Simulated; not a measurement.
# C4Re2N4, a composed functional: a self-consistent calculation at fixed positions

Program: an electronic-structure code (development build), plane waves with its own PAW datasets. The cell is a known structure type with other elements put in, at an estimated volume. It was generated, and needn't be a real material.

## Input

Lengths are in Å, energies in eV and positions fractional. Keys for the starting density, mixing and convergence are left out.

```yaml
crystal:
  lattice:
    - [5.824268, 0.0, 0.0]
    - [0.0, 5.824268, 0.0]
    - [0.0, 0.0, 5.824268]
  atoms:
    - { symbol: C, position: [0.1882, 0.1882, 0.1882] }
    - { symbol: C, position: [0.1882, 0.8118, 0.8118] }
    - { symbol: C, position: [0.8118, 0.8118, 0.1882] }
    - { symbol: C, position: [0.8118, 0.1882, 0.8118] }
    - { symbol: Re, position: [0.0, 0.0, 0.0] }
    - { symbol: Re, position: [0.5, 0.5, 0.5] }
    - { symbol: "N", position: [0.3007, 0.3007, 0.3007] }
    - { symbol: "N", position: [0.3007, 0.6993, 0.6993] }
    - { symbol: "N", position: [0.6993, 0.6993, 0.3007] }
    - { symbol: "N", position: [0.6993, 0.3007, 0.6993] }
kpoints:
  mp_grid: { grid: [3, 3, 3], shift: [0.5, 0.5, 0.5] }
magnetization:
  spin_polarized: false
scf:
  occupations: { method: cold, width: 0.0125 }
  lower_state_search: "off"
hamiltonian:
  pseudopotentials: { kind: paw }
  xc: { exchange: { rpw86: 0.23, slater: 0.77 }, correlation: pbe }
basis:
  ecutwfc: 420
```

## Result

- Free energy: -23680.3842 eV per cell, -2368.0384 eV per atom (its zero depends on the PAW datasets)
- Energy extrapolated to zero smearing: -23680.3836 eV per cell
- Valence electrons: 66
- k-points at the start of the run: 4
- Spin: not polarised

Electrons near each atom are the smooth valence density's integral over a sphere (radii in Å: C 1.06, Re 1.40, N 1.02). The spheres may overlap, only waves up to 11 Å⁻¹ are summed, and the values aren't ionic charges.

| Atom | Electrons |
|---|---|
| C 1 | 4.91 |
| C 2 | 4.91 |
| C 3 | 4.91 |
| C 4 | 4.91 |
| Re 5 | 14.57 |
| Re 6 | 13.75 |
| N 7 | 5.45 |
| N 8 | 5.45 |
| N 9 | 5.45 |
| N 10 | 5.45 |

Long-wave Fourier components of the smooth valence density, as its integral over the cell times exp(-iG·r), in electrons:

| h k l | d, Å | Re | Im |
|---|---|---|---|
| 0 0 1 | 5.824 | -0.28 | 0.00 |
| 0 1 0 | 5.824 | -0.28 | 0.00 |
| 1 0 0 | 5.824 | -0.28 | 0.00 |
| 0 1 1 | 4.118 | 24.4 | 0.00 |
| 0 1 -1 | 4.118 | 24.4 | 0.00 |
| 1 0 1 | 4.118 | 24.4 | 0.00 |
| 1 0 -1 | 4.118 | 24.4 | 0.00 |
| 1 1 0 | 4.118 | 24.4 | 0.00 |
| 1 -1 0 | 4.118 | 24.4 | 0.00 |
| 1 1 1 | 3.363 | 0.24 | 20.4 |
| 1 1 -1 | 3.363 | 0.24 | -20.4 |
| 1 -1 1 | 3.363 | 0.24 | -20.4 |
| 1 -1 -1 | 3.363 | 0.24 | 20.4 |
| 0 0 2 | 2.912 | -0.66 | 0.00 |

This state isn't known to be the ground state.
